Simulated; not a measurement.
# Ta4B2, PBE0: a self-consistent calculation at fixed positions

Program: an electronic-structure code (development build), plane waves with its own PAW datasets. The cell matches entry 1511330 of the Crystallography Open Database, at 1.012 times its volume per atom.

## Input

Lengths are in Å, energies in eV and positions fractional. Keys for the starting density, mixing and convergence are left out.

```yaml
crystal:
  lattice:
    - [-2.90353115, 2.90353115, 2.4431234]
    - [2.90353115, -2.90353115, 2.4431234]
    - [2.90353115, 2.90353115, -2.4431234]
  atoms:
    - { symbol: Ta, position: [0.6661, 0.1661, 0.8322] }
    - { symbol: Ta, position: [0.1661, 0.3339, 0.5] }
    - { symbol: Ta, position: [0.3339, 0.8339, 0.1678] }
    - { symbol: Ta, position: [0.8339, 0.6661, 0.5] }
    - { symbol: B, position: [0.25, 0.25, 0.0] }
    - { symbol: B, position: [0.75, 0.75, 0.0] }
kpoints:
  mp_grid: { grid: [3, 3, 3], shift: [0, 0, 0] }
magnetization:
  spin_polarized: false
scf:
  occupations: { method: fermi_dirac }
hamiltonian:
  pseudopotentials: { kind: paw }
  xc: pbe0
basis:
  ecutwfc: 420
```

## Result

The hybrid ran on the mesh above. Its free energy and density were then corrected to a 5×5×5 mesh, by adding the change that a PBE run showed between the two meshes.

- Free energy: -40037.2835 eV per cell, -6672.8806 eV per atom (its zero depends on the PAW datasets)
- Valence electrons: 58
- k-points at the start of the run: 6
- Spin: not polarised

Electrons near each atom are the smooth valence density's integral over a sphere (radii in Å: Ta 1.40, B 1.15). The spheres may overlap, only waves up to 11 Å⁻¹ are summed, and the values aren't ionic charges.

| Atom | Electrons |
|---|---|
| Ta 1 | 11.36 |
| Ta 2 | 11.36 |
| Ta 3 | 11.36 |
| Ta 4 | 11.36 |
| B 5 | 2.93 |
| B 6 | 2.93 |

Long-wave Fourier components of the smooth valence density, as its integral over the cell times exp(-iG·r), in electrons:

| h k l | d, Å | Re | Im |
|---|---|---|---|
| 1 -1 0 | 4.106 | -5.00 | 0.00 |
| 0 0 1 | 4.106 | -5.00 | 0.00 |
| 1 -1 1 | 2.904 | -9.77 | 0.00 |
| 1 -1 -1 | 2.904 | -9.77 | 0.00 |
| 1 1 -1 | 2.443 | 17.6 | 0.00 |
| 2 -1 -1 | 2.293 | -13.1 | 0.00 |
| 0 1 1 | 2.293 | 13.1 | 0.00 |
| 0 1 -2 | 2.293 | -13.1 | 0.00 |
| 1 0 1 | 2.293 | -13.1 | 0.00 |
| 1 0 -2 | 2.293 | 13.1 | 0.00 |
| 1 -2 0 | 2.293 | -13.1 | 0.00 |
| 1 -2 1 | 2.293 | 13.1 | 0.00 |
| 2 -1 0 | 2.293 | 13.1 | 0.00 |
| 1 1 -2 | 2.100 | -5.03 | 0.00 |

This state isn't known to be the ground state.
